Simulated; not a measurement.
# C3Ce, a composed functional: a self-consistent calculation at fixed positions

Program: an electronic-structure code (development build), plane waves with its own PAW datasets. The cell is a known structure type with other elements put in, then strained and with its atoms displaced. It was generated, and needn't be a real material.

## Input

Lengths are in Å, energies in eV and positions fractional. Keys for the starting density, mixing and convergence are left out.

```yaml
crystal:
  lattice:
    - [5.672386, -0.015884, 0.001925]
    - [-0.006664, 1.971884, -3.195272]
    - [-1.24999, 1.561913, 3.207305]
  atoms:
    - { symbol: C, position: [0.269649, 0.428948, 0.813579] }
    - { symbol: C, position: [0.751488, 0.597539, 0.184722] }
    - { symbol: Ce, position: [0.018581, 0.02992, 0.041959] }
    - { symbol: C, position: [0.514402, 0.510559, 0.011752] }
kpoints:
  mp_grid: { grid: [4, 6, 6], shift: [0.0, 0.0, 0.5] }
magnetization:
  spin_polarized: false
scf:
  occupations: { method: fermi_dirac, width: 0.01 }
  lower_state_search: standard
hamiltonian:
  pseudopotentials: { kind: paw }
  xc: { exchange: r2scan, correlation: pbe }
basis:
  ecutwfc: 500
```

## Result

- Free energy: -7343.4771 eV per cell, -1835.8693 eV per atom (its zero depends on the PAW datasets)
- Energy extrapolated to zero smearing: -7343.4771 eV per cell
- Valence electrons: 24
- k-points at the start of the run: 72
- Spin: not polarised

Electrons near each atom are the smooth valence density's integral over a sphere (radii in Å: C 1.06, Ce 1.40). The spheres may overlap, only waves up to 11 Å⁻¹ are summed, and the values aren't ionic charges.

| Atom | Electrons |
|---|---|
| C 1 | 4.34 |
| C 2 | 4.41 |
| Ce 3 | 9.28 |
| C 4 | 4.80 |

Long-wave Fourier components of the smooth valence density, as its integral over the cell times exp(-iG·r), in electrons:

| h k l | d, Å | Re | Im |
|---|---|---|---|
| 1 0 0 | 5.233 | 4.68 | -0.66 |
| 0 1 -1 | 3.202 | -1.67 | 0.75 |
| 1 0 -1 | 3.197 | -2.47 | 1.16 |
| 0 1 0 | 3.170 | -2.07 | -0.39 |
| 1 1 -1 | 3.011 | 9.87 | -0.87 |
| 0 0 1 | 3.011 | 8.47 | -1.32 |
| 1 -1 0 | 3.005 | 9.44 | 0.31 |
| 2 0 0 | 2.616 | 1.17 | -0.67 |
| 1 -1 1 | 2.518 | 2.68 | -0.86 |
| 2 0 -1 | 2.513 | 3.77 | 0.08 |
| 1 1 0 | 2.490 | 2.89 | -0.96 |
| 2 -1 0 | 2.264 | 3.65 | -0.07 |
| 1 0 1 | 2.260 | 3.76 | -0.78 |
| 2 1 -1 | 2.258 | 3.32 | -0.66 |

This state isn't known to be the ground state.
